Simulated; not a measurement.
# Be17O18, r2SCAN: a self-consistent calculation at fixed positions

Program: an electronic-structure code (development build), plane waves with its own PAW datasets. The cell is a crystal's, with a point defect. It was generated, and needn't be a real material.

## Input

Lengths are in Å, energies in eV and positions fractional. Keys for the starting density, mixing and convergence are left out.

```yaml
crystal:
  lattice:
    - [8.20114745, 0.0, 0.0]
    - [-4.10057372, 7.10240203, 0.0]
    - [0.0, 0.0, 4.41495104]
  atoms:
    - { symbol: Be, position: [0.111111111, 0.222222222, 0.0] }
    - { symbol: Be, position: [0.111111111, 0.555555556, 0.0] }
    - { symbol: Be, position: [0.444444444, 0.888888889, 0.0] }
    - { symbol: Be, position: [0.444444444, 0.222222222, 0.0] }
    - { symbol: Be, position: [0.444444444, 0.555555556, 0.0] }
    - { symbol: Be, position: [0.777777778, 0.888888889, 0.0] }
    - { symbol: Be, position: [0.777777778, 0.222222222, 0.0] }
    - { symbol: Be, position: [0.777777778, 0.555555556, 0.0] }
    - { symbol: Be, position: [0.222222222, 0.777777778, 0.5] }
    - { symbol: Be, position: [0.222222222, 0.111111111, 0.5] }
    - { symbol: Be, position: [0.222222222, 0.444444444, 0.5] }
    - { symbol: Be, position: [0.555555556, 0.777777778, 0.5] }
    - { symbol: Be, position: [0.555555556, 0.111111111, 0.5] }
    - { symbol: Be, position: [0.555555556, 0.444444444, 0.5] }
    - { symbol: Be, position: [0.888888889, 0.777777778, 0.5] }
    - { symbol: Be, position: [0.888888889, 0.111111111, 0.5] }
    - { symbol: Be, position: [0.888888889, 0.444444444, 0.5] }
    - { symbol: O, position: [0.111111111, 0.888888889, 0.398108989], spin: 0.5 }
    - { symbol: O, position: [0.111111111, 0.222222222, 0.379] }
    - { symbol: O, position: [0.111111111, 0.555555556, 0.379] }
    - { symbol: O, position: [0.444444444, 0.888888889, 0.379] }
    - { symbol: O, position: [0.444444444, 0.222222222, 0.379] }
    - { symbol: O, position: [0.444444444, 0.555555556, 0.379] }
    - { symbol: O, position: [0.777777778, 0.888888889, 0.379] }
    - { symbol: O, position: [0.777777778, 0.222222222, 0.379] }
    - { symbol: O, position: [0.777777778, 0.555555556, 0.379] }
    - { symbol: O, position: [0.22784792, 0.77215208, 0.872873615], spin: 0.5 }
    - { symbol: O, position: [0.22784792, 0.122362507, 0.872873615], spin: 0.5 }
    - { symbol: O, position: [0.222222222, 0.444444444, 0.879] }
    - { symbol: O, position: [0.555555556, 0.777777778, 0.879] }
    - { symbol: O, position: [0.555555556, 0.111111111, 0.879] }
    - { symbol: O, position: [0.555555556, 0.444444444, 0.879] }
    - { symbol: O, position: [0.877637493, 0.77215208, 0.872873615], spin: 0.5 }
    - { symbol: O, position: [0.888888889, 0.111111111, 0.879] }
    - { symbol: O, position: [0.888888889, 0.444444444, 0.879] }
kpoints:
  mp_grid: { grid: [3, 3, 4], shift: [0.0, 0.0, 0.5] }
magnetization:
  spin_polarized: true
scf:
  occupations: { method: fermi_dirac }
hamiltonian:
  pseudopotentials: { kind: paw }
  xc: r2scan
basis:
  ecutwfc: 500
```

## Result

- Free energy: -11872.0248 eV per cell, -339.2007 eV per atom (its zero depends on the PAW datasets)
- Energy extrapolated to zero smearing: -11871.9718 eV per cell
- Valence electrons: 142
- k-points at the start of the run: 8
- Spin: collinear
- Total spin moment of the cell: about 2.0 μB

Electrons near each atom are the smooth valence density's integral over a sphere (radii in Å: Be 1.31, O 0.95). The spheres may overlap, only waves up to 11 Å⁻¹ are summed, and the values aren't ionic charges. The spin moments are the program's own, from other spheres that don't overlap.

| Atom | Electrons | Spin moment, μB |
|---|---|---|
| Be 1 | 4.22 | 0.00 |
| Be 2 | 4.22 | 0.00 |
| Be 3 | 4.22 | 0.00 |
| Be 4 | 4.22 | 0.00 |
| Be 5 | 4.15 | 0.00 |
| Be 6 | 4.22 | 0.00 |
| Be 7 | 4.16 | 0.00 |
| Be 8 | 4.22 | 0.00 |
| Be 9 | 4.27 | 0.00 |
| Be 10 | 4.27 | 0.00 |
| Be 11 | 4.15 | 0.00 |
| Be 12 | 4.15 | 0.00 |
| Be 13 | 4.15 | 0.00 |
| Be 14 | 4.15 | 0.00 |
| Be 15 | 4.27 | 0.00 |
| Be 16 | 4.15 | 0.00 |
| Be 17 | 4.15 | 0.00 |
| O 18 | 5.72 | 0.43 |
| O 19 | 5.94 | 0.01 |
| O 20 | 5.94 | 0.01 |
| O 21 | 5.94 | 0.01 |
| O 22 | 5.94 | 0.01 |
| O 23 | 5.95 | 0.00 |
| O 24 | 5.94 | 0.01 |
| O 25 | 5.95 | 0.00 |
| O 26 | 5.94 | 0.01 |
| O 27 | 5.77 | 0.34 |
| O 28 | 5.77 | 0.34 |
| O 29 | 5.93 | 0.05 |
| O 30 | 5.93 | 0.05 |
| O 31 | 5.94 | 0.00 |
| O 32 | 5.93 | 0.05 |
| O 33 | 5.77 | 0.34 |
| O 34 | 5.94 | 0.00 |
| O 35 | 5.94 | 0.00 |

Long-wave Fourier components of the smooth valence density, as its integral over the cell times exp(-iG·r), in electrons:

| h k l | d, Å | Re | Im |
|---|---|---|---|
| 1 0 0 | 7.102 | -1.85 | 1.26 |
| 1 -1 0 | 7.102 | -0.17 | 2.23 |
| 0 1 0 | 7.102 | -1.85 | -1.26 |
| 0 0 1 | 4.415 | -1.90 | 0.86 |
| 2 -1 0 | 4.101 | 0.96 | 1.66 |
| 1 1 0 | 4.101 | -1.92 | 0.00 |
| 1 -2 0 | 4.101 | 0.96 | 1.66 |
| 0 1 1 | 3.750 | -1.75 | -0.99 |
| 0 1 -1 | 3.750 | -1.12 | -1.20 |
| 1 0 1 | 3.750 | -1.12 | 1.20 |
| 1 0 -1 | 3.750 | -1.75 | 0.99 |
| 1 -1 1 | 3.750 | 0.02 | 2.01 |
| 1 -1 -1 | 3.750 | -0.48 | 1.57 |
| 2 0 0 | 3.551 | -0.97 | 1.56 |

This state isn't known to be the ground state.
